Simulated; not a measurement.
# Se8V2Mo4, PBE +U: a self-consistent calculation at fixed positions

Program: an electronic-structure code (development build), plane waves with its own PAW datasets. The cell is a known structure type with other elements put in, then strained and with its atoms displaced. It was generated, and needn't be a real material.

## Input

Lengths are in Å, energies in eV and positions fractional. Keys for the starting density, mixing and convergence are left out.

```yaml
crystal:
  lattice:
    - [0.007184, 6.639914, -0.133903]
    - [2.820024, -1.777574, 6.072867]
    - [6.125638, 0.006604, 0.065362]
  atoms:
    - { symbol: Se, position: [0.198868, 0.79295, 0.973238] }
    - { symbol: Se, position: [0.680844, 0.74465, 0.96364] }
    - { symbol: Se, position: [0.283938, 0.270664, 0.011848] }
    - { symbol: Se, position: [0.784796, 0.241058, 0.047074] }
    - { symbol: V, position: [0.013895, 0.035962, 0.96462], spin: 2.0 }
    - { symbol: V, position: [0.51802, 0.998274, 0.99907], spin: -2.0 }
    - { symbol: Se, position: [0.423956, 0.80059, 0.415866] }
    - { symbol: Se, position: [0.946322, 0.776708, 0.477433] }
    - { symbol: Se, position: [0.060978, 0.238498, 0.546381] }
    - { symbol: Se, position: [0.549, 0.195721, 0.541444] }
    - { symbol: Mo, position: [0.088514, 0.481239, 0.732541], spin: -2.0 }
    - { symbol: Mo, position: [0.634176, 0.510583, 0.706981], spin: 2.0 }
    - { symbol: Mo, position: [0.38629, 0.490549, 0.287292], spin: 2.0 }
    - { symbol: Mo, position: [0.860835, 0.498816, 0.279196], spin: -2.0 }
kpoints:
  mp_grid: { grid: [3, 3, 3], shift: [0.0, 0.5, 0.0] }
magnetization:
  spin_polarized: true
scf:
  occupations: { method: fermi_dirac }
hamiltonian:
  pseudopotentials: { kind: paw }
  xc: pbe
  hubbard:
    sites: [{ species: V, l: d, u_eff: 4.51 }]
    projectors: all-electron-ortho-atomic
basis:
  ecutwfc: 420
```

## Result

- Free energy: -69396.9008 eV per cell, -4956.9215 eV per atom (its zero depends on the PAW datasets)
- Energy extrapolated to zero smearing: -69396.8170 eV per cell
- Valence electrons: 210
- k-points at the start of the run: 14
- Spin: collinear

Electrons near each atom are the smooth valence density's integral over a sphere (radii in Å: Se 1.40, V 1.40, Mo 1.40). The spheres may overlap, only waves up to 11 Å⁻¹ are summed, and the values aren't ionic charges. The spin moments are the program's own, from other spheres that don't overlap.

| Atom | Electrons | Spin moment, μB |
|---|---|---|
| Se 1 | 15.45 | 0.00 |
| Se 2 | 15.45 | 0.01 |
| Se 3 | 15.58 | -0.01 |
| Se 4 | 15.57 | 0.00 |
| V 5 | 12.81 | 2.03 |
| V 6 | 12.90 | -2.04 |
| Se 7 | 15.27 | 0.01 |
| Se 8 | 15.37 | 0.00 |
| Se 9 | 15.55 | -0.01 |
| Se 10 | 15.27 | 0.00 |
| Mo 11 | 12.99 | -0.32 |
| Mo 12 | 12.75 | 0.11 |
| Mo 13 | 12.81 | 0.28 |
| Mo 14 | 12.77 | -0.04 |

Long-wave Fourier components of the smooth valence density, as its integral over the cell times exp(-iG·r), in electrons:

| h k l | d, Å | Re | Im |
|---|---|---|---|
| 1 0 0 | 6.331 | -0.14 | 0.76 |
| 0 1 0 | 6.005 | -9.73 | -4.24 |
| 0 0 1 | 5.521 | 14.8 | 1.56 |
| 0 1 1 | 5.391 | 27.3 | 0.40 |
| 1 -1 0 | 5.213 | -2.90 | -0.46 |
| 1 0 1 | 4.465 | -2.34 | 8.17 |
| 1 -1 -1 | 4.426 | 1.92 | -0.66 |
| 1 0 -1 | 3.912 | -1.38 | -8.80 |
| 1 1 1 | 3.845 | 3.95 | -12.0 |
| 1 1 0 | 3.819 | -4.88 | -8.56 |
| 0 1 -1 | 3.397 | 11.9 | -2.77 |
| 1 -1 1 | 3.368 | 5.30 | 11.7 |
| 0 2 1 | 3.307 | 11.7 | 4.10 |
| 1 -2 -1 | 3.293 | -5.41 | 2.34 |

This state isn't known to be the ground state.
